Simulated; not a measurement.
# Ir2Si2Rb, a composed functional: a self-consistent calculation at fixed positions

Program: an electronic-structure code (development build), plane waves with its own PAW datasets. The cell is a known structure type with other elements put in, then strained and with its atoms displaced. It was generated, and needn't be a real material.

## Input

Lengths are in Å, energies in eV and positions fractional. Keys for the starting density, mixing and convergence are left out.

```yaml
crystal:
  lattice:
    - [0.0029, 4.28943, 0.065267]
    - [4.263288, 0.0029, -0.011171]
    - [2.146166, 2.069794, -4.922419]
  atoms:
    - { symbol: Ir, position: [0.725018, 0.20767, 0.534946] }
    - { symbol: Ir, position: [0.222902, 0.769847, 0.492022] }
    - { symbol: Si, position: [0.417267, 0.373374, 0.242202] }
    - { symbol: Si, position: [0.601204, 0.649167, 0.733316] }
    - { symbol: Rb, position: [0.006322, 0.017659, 0.972592] }
kpoints:
  mp_grid: { grid: [5, 5, 4], shift: [0.0, 0.0, 0.0] }
magnetization:
  spin_polarized: false
scf:
  occupations: { method: tetrahedron }
  lower_state_search: "off"
hamiltonian:
  pseudopotentials: { kind: paw }
  xc: { exchange: r2scan, correlation: pbesol }
basis:
  ecutwfc: 500
```

## Result

- Free energy: -28491.6523 eV per cell, -5698.3305 eV per atom (its zero depends on the PAW datasets)
- Valence electrons: 51
- k-points at the start of the run: 51
- Spin: not polarised

Electrons near each atom are the smooth valence density's integral over a sphere (radii in Å: Ir 1.40, Si 1.40, Rb 1.40). The spheres may overlap, only waves up to 11 Å⁻¹ are summed, and the values aren't ionic charges.

| Atom | Electrons |
|---|---|
| Ir 1 | 16.21 |
| Ir 2 | 16.10 |
| Si 3 | 3.61 |
| Si 4 | 4.06 |
| Rb 5 | 7.66 |

Long-wave Fourier components of the smooth valence density, as its integral over the cell times exp(-iG·r), in electrons:

| h k l | d, Å | Re | Im |
|---|---|---|---|
| 0 0 1 | 4.948 | -21.1 | 3.45 |
| 1 0 0 | 3.979 | 2.50 | -0.01 |
| 0 1 1 | 3.923 | 1.24 | 0.33 |
| 0 1 0 | 3.908 | 7.92 | -0.08 |
| 1 0 1 | 3.891 | 0.07 | 0.39 |
| 1 1 1 | 3.026 | -13.5 | -3.09 |
| 1 -1 0 | 3.021 | -13.4 | -1.50 |
| 1 0 -1 | 2.654 | 6.42 | -0.26 |
| 0 1 2 | 2.615 | 3.02 | 0.91 |
| 1 -1 -1 | 2.608 | 20.5 | 2.64 |
| 0 1 -1 | 2.602 | -1.20 | -1.91 |
| 1 1 0 | 2.602 | 19.7 | 3.38 |
| 1 0 2 | 2.576 | 8.83 | 1.06 |
| 1 1 2 | 2.561 | 19.7 | 1.75 |

This state isn't known to be the ground state.
